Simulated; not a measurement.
# Ti2N2Br2, r2SCANh: a self-consistent calculation at fixed positions

Program: an electronic-structure code (development build), plane waves with its own PAW datasets. The cell is strained, with displaced atoms. It was generated, and needn't be a real material.

## Input

Lengths are in Å, energies in eV and positions fractional. Keys for the starting density, mixing and convergence are left out.

```yaml
crystal:
  lattice:
    - [3.924619, 0.065329, -0.007335]
    - [0.055714, 3.310991, -0.002548]
    - [-0.015563, -0.00634, 8.126855]
  atoms:
    - { symbol: Ti, position: [0.996496, 0.480708, 0.06557], spin: 1.0 }
    - { symbol: Ti, position: [0.503334, 0.972735, 0.91239], spin: 1.0 }
    - { symbol: "N", position: [0.017964, 0.999721, 0.946252] }
    - { symbol: "N", position: [0.469279, 0.482183, 0.037692] }
    - { symbol: Br, position: [0.983763, 0.956427, 0.33656] }
    - { symbol: Br, position: [0.50042, 0.498411, 0.668478] }
kpoints:
  mp_grid: { grid: [3, 3, 1], shift: [0, 0, 0] }
magnetization:
  spin_polarized: true
scf:
  occupations: { method: fermi_dirac }
hamiltonian:
  pseudopotentials: { kind: paw }
  xc: r2scanh
basis:
  ecutwfc: 500
```

## Result

The hybrid ran on the mesh above. Its free energy and density were then corrected to a 5×5×3 mesh, by adding the change that an r2SCAN run showed between the two meshes.

- Free energy: -11371.1935 eV per cell, -1895.1989 eV per atom (its zero depends on the PAW datasets)
- Valence electrons: 48
- k-points at the start of the run: 5
- Spin: collinear, with every site's spin moment under 0.01 μB

Electrons near each atom are the smooth valence density's integral over a sphere (radii in Å: Ti 1.40, N 1.02, Br 1.40). The spheres may overlap, only waves up to 11 Å⁻¹ are summed, and the values aren't ionic charges.

| Atom | Electrons |
|---|---|
| Ti 1 | 11.85 |
| Ti 2 | 11.80 |
| N 3 | 5.17 |
| N 4 | 5.15 |
| Br 5 | 6.09 |
| Br 6 | 6.15 |

Long-wave Fourier components of the smooth valence density, as the integral over the cell of the density times exp(-iG·r), in electrons:

| h k l | d, Å | Re | Im |
|---|---|---|---|
| 0 0 1 | 8.127 | 22.1 | 1.86 |
| 0 0 2 | 4.063 | 12.4 | 2.29 |
| 1 0 0 | 3.923 | 0.03 | -0.48 |
| 1 0 -1 | 3.538 | 0.08 | 10.5 |
| 1 0 1 | 3.528 | 0.61 | -12.6 |
| 0 1 0 | 3.310 | -0.15 | 0.86 |
| 0 1 -1 | 3.067 | -0.24 | -4.04 |
| 0 1 1 | 3.064 | -0.97 | 2.98 |
| 1 0 -2 | 2.828 | 1.69 | 2.44 |
| 1 0 2 | 2.817 | 1.10 | -4.12 |
| 0 0 3 | 2.709 | 10.6 | 0.77 |
| 1 1 0 | 2.572 | -2.55 | -0.51 |
| 0 1 -2 | 2.568 | 0.55 | -17.4 |
| 0 1 2 | 2.564 | -3.73 | 16.1 |

This state isn't known to be the ground state. A hybrid can settle in a wrong state on a partly filled d or f shell, so these values are doubtful.
